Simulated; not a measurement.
# Sb4As2S4, Hartree-Fock: a self-consistent calculation at fixed positions

Program: an electronic-structure code (development build), plane waves with its own PAW datasets. The cell is strained, with displaced atoms. It was generated, and needn't be a real material.

## Input

Lengths are in Å, energies in eV and positions fractional. Keys for the starting density, mixing and convergence are left out.

```yaml
crystal:
  lattice:
    - [-0.020978, 3.906082, 0.00691]
    - [5.215716, -1.981522, -0.119127]
    - [0.186948, 1.933573, -11.032086]
  atoms:
    - { symbol: Sb, position: [0.984283, 0.736277, 0.7981] }
    - { symbol: Sb, position: [0.006296, 0.228418, 0.170948] }
    - { symbol: Sb, position: [0.791514, 0.233065, 0.607522] }
    - { symbol: Sb, position: [0.159316, 0.7988, 0.375165] }
    - { symbol: As, position: [0.408806, 0.756803, 0.008746] }
    - { symbol: As, position: [0.632577, 0.271282, 0.004559] }
    - { symbol: S, position: [0.246186, 0.206042, 0.752464] }
    - { symbol: S, position: [0.71829, 0.826936, 0.238423] }
    - { symbol: S, position: [0.56248, 0.783832, 0.606076] }
    - { symbol: S, position: [0.40994, 0.197206, 0.411637] }
kpoints:
  mp_grid: { grid: [3, 2, 1], shift: [0, 0, 0] }
magnetization:
  spin_polarized: false
scf:
  occupations: { method: fermi_dirac }
hamiltonian:
  pseudopotentials: { kind: paw }
  xc: hf
basis:
  ecutwfc: 420
```

## Result

The hybrid ran on the mesh above. Its free energy and density were then corrected to a 5×4×2 mesh, by adding the change that a PBE run showed between the two meshes.

- Free energy: -38874.7628 eV per cell, -3887.4763 eV per atom (its zero depends on the PAW datasets)
- Valence electrons: 114
- k-points at the start of the run: 4
- Spin: not polarised

Electrons near each atom are the smooth valence density's integral over a sphere (radii in Å: Sb 1.40, As 1.40, S 1.32). The spheres may overlap, only waves up to 11 Å⁻¹ are summed, and the values aren't ionic charges.

| Atom | Electrons |
|---|---|
| Sb 1 | 12.84 |
| Sb 2 | 13.27 |
| Sb 3 | 13.00 |
| Sb 4 | 13.22 |
| As 5 | 13.81 |
| As 6 | 13.92 |
| S 7 | 5.54 |
| S 8 | 5.75 |
| S 9 | 5.52 |
| S 10 | 5.66 |

Long-wave Fourier components of the smooth valence density, as its integral over the cell times exp(-iG·r), in electrons:

| h k l | d, Å | Re | Im |
|---|---|---|---|
| 0 0 1 | 11.028 | 10.0 | -0.75 |
| 0 0 2 | 5.514 | 5.87 | -6.05 |
| 0 1 0 | 5.202 | 9.92 | -0.55 |
| 0 1 1 | 4.779 | -8.86 | -5.27 |
| 0 1 -1 | 4.634 | -2.76 | 4.49 |
| 0 1 2 | 3.862 | -29.3 | -4.74 |
| 0 1 -2 | 3.711 | 23.9 | -5.66 |
| 0 0 3 | 3.676 | 16.6 | -6.62 |
| 1 -1 0 | 3.630 | -20.3 | -2.30 |
| 1 -1 1 | 3.610 | 8.39 | 3.72 |
| 1 0 1 | 3.602 | -18.5 | 0.93 |
| 1 0 0 | 3.589 | 4.70 | 3.41 |
| 1 -1 -1 | 3.306 | -11.3 | 6.38 |
| 1 0 2 | 3.279 | -10.6 | 5.05 |

This state isn't known to be the ground state.
